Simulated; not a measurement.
# LaO6SbBa2, r2SCAN: a self-consistent calculation at fixed positions

Program: an electronic-structure code (development build), plane waves with its own PAW datasets. The cell is a known structure type with other elements put in, at an estimated volume. It was generated, and needn't be a real material.

## Input

Lengths are in Å, energies in eV and positions fractional. Keys for the starting density, mixing and convergence are left out.

```yaml
crystal:
  lattice:
    - [0.0, 4.318828, 4.318828]
    - [4.318828, 0.0, 4.318828]
    - [4.318828, 4.318828, 0.0]
  atoms:
    - { symbol: La, position: [0.5, 0.5, 0.5] }
    - { symbol: O, position: [0.765, 0.235, 0.235] }
    - { symbol: O, position: [0.235, 0.765, 0.235] }
    - { symbol: O, position: [0.235, 0.765, 0.765] }
    - { symbol: O, position: [0.765, 0.235, 0.765] }
    - { symbol: O, position: [0.235, 0.235, 0.765] }
    - { symbol: O, position: [0.765, 0.765, 0.235] }
    - { symbol: Sb, position: [0.0, 0.0, 0.0] }
    - { symbol: Ba, position: [0.25, 0.25, 0.25] }
    - { symbol: Ba, position: [0.75, 0.75, 0.75] }
kpoints:
  mp_grid: { grid: [4, 4, 4], shift: [0.0, 0.0, 0.0] }
magnetization:
  spin_polarized: false
scf:
  occupations: { method: fermi_dirac }
  lower_state_search: "off"
hamiltonian:
  pseudopotentials: { kind: paw }
  xc: r2scan
basis:
  ecutwfc: 500
```

## Result

- Free energy: -28116.9414 eV per cell, -2811.6941 eV per atom (its zero depends on the PAW datasets)
- Energy extrapolated to zero smearing: -28116.9414 eV per cell
- Valence electrons: 82
- k-points at the start of the run: 8
- Spin: not polarised

Electrons near each atom are the smooth valence density's integral over a sphere (radii in Å: La 1.40, O 0.95, Sb 1.40, Ba 1.40). The spheres may overlap, only waves up to 11 Å⁻¹ are summed, and the values aren't ionic charges.

| Atom | Electrons |
|---|---|
| La 1 | 8.51 |
| O 2 | 5.73 |
| O 3 | 5.73 |
| O 4 | 5.73 |
| O 5 | 5.73 |
| O 6 | 5.73 |
| O 7 | 5.73 |
| Sb 8 | 13.68 |
| Ba 9 | 7.32 |
| Ba 10 | 7.32 |

Long-wave Fourier components of the smooth valence density, as the integral over the cell of the density times exp(-iG·r), in electrons:

| h k l | d, Å | Re | Im |
|---|---|---|---|
| 0 0 1 | 4.987 | 7.56 | 0.00 |
| 0 1 0 | 4.987 | 7.56 | 0.00 |
| 1 0 0 | 4.987 | 7.56 | 0.00 |
| 1 1 1 | 4.987 | 7.56 | 0.00 |
| 0 1 1 | 4.319 | 17.2 | 0.00 |
| 1 0 1 | 4.319 | 17.2 | 0.00 |
| 1 1 0 | 4.319 | 17.2 | 0.00 |
| 0 1 -1 | 3.054 | 11.1 | 0.00 |
| 1 0 -1 | 3.054 | 11.1 | 0.00 |
| 1 1 2 | 3.054 | 11.1 | 0.00 |
| 1 2 1 | 3.054 | 11.1 | 0.00 |
| 1 -1 0 | 3.054 | 11.1 | 0.00 |
| 2 1 1 | 3.054 | 11.1 | 0.00 |
| 0 1 2 | 2.604 | 3.87 | 0.00 |

This state isn't known to be the ground state.
